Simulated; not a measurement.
# MnSe3, a composed functional: a self-consistent calculation at fixed positions

Program: an electronic-structure code (development build), plane waves with its own PAW datasets. The cell is a known structure type with other elements put in, at an estimated volume. It was generated, and needn't be a real material.

## Input

Lengths are in Å, energies in eV and positions fractional. Keys for the starting density, mixing and convergence are left out.

```yaml
crystal:
  lattice:
    - [4.465947, 0.0, 0.0]
    - [0.0, 4.465947, 0.0]
    - [0.0, 0.0, 4.465947]
  atoms:
    - { symbol: Mn, position: [0.0, 0.0, 0.0] }
    - { symbol: Se, position: [0.0, 0.5, 0.5] }
    - { symbol: Se, position: [0.5, 0.0, 0.5] }
    - { symbol: Se, position: [0.5, 0.5, 0.0] }
kpoints:
  mp_grid: { grid: [4, 4, 4], shift: [0.0, 0.0, 0.0] }
magnetization:
  spin_polarized: false
scf:
  occupations: { method: gaussian, width: 0.1635 }
  lower_state_search: "off"
hamiltonian:
  pseudopotentials: { kind: paw }
  xc:
    exchange: { pbe: { weight: 1.0, kappa: 1.134, mu: 0.2753 } }
    correlation: pbe
basis:
  ecutwfc: 420
```

## Result

- Free energy: -20423.6344 eV per cell, -5105.9086 eV per atom (its zero depends on the PAW datasets)
- Energy extrapolated to zero smearing: -20423.5599 eV per cell
- Valence electrons: 63
- k-points at the start of the run: 10
- Spin: not polarised

Electrons near each atom are the smooth valence density's integral over a sphere (radii in Å: Mn 1.40, Se 1.40). The spheres may overlap, only waves up to 11 Å⁻¹ are summed, and the values aren't ionic charges.

| Atom | Electrons |
|---|---|
| Mn 1 | 13.83 |
| Se 2 | 14.73 |
| Se 3 | 14.73 |
| Se 4 | 14.73 |

Long-wave Fourier components of the smooth valence density, as its integral over the cell times exp(-iG·r), in electrons:

| h k l | d, Å | Re | Im |
|---|---|---|---|
| 0 0 1 | 4.466 | -0.74 | 0.00 |
| 0 1 0 | 4.466 | -0.74 | 0.00 |
| 1 0 0 | 4.466 | -0.74 | 0.00 |
| 0 1 1 | 3.158 | -0.53 | 0.00 |
| 0 1 -1 | 3.158 | -0.53 | 0.00 |
| 1 0 1 | 3.158 | -0.53 | 0.00 |
| 1 0 -1 | 3.158 | -0.53 | 0.00 |
| 1 1 0 | 3.158 | -0.53 | 0.00 |
| 1 -1 0 | 3.158 | -0.53 | 0.00 |
| 1 1 1 | 2.578 | 38.5 | 0.00 |
| 1 1 -1 | 2.578 | 38.5 | 0.00 |
| 1 -1 1 | 2.578 | 38.5 | 0.00 |
| 1 -1 -1 | 2.578 | 38.5 | 0.00 |
| 0 0 2 | 2.233 | 34.2 | 0.00 |

This state isn't known to be the ground state.
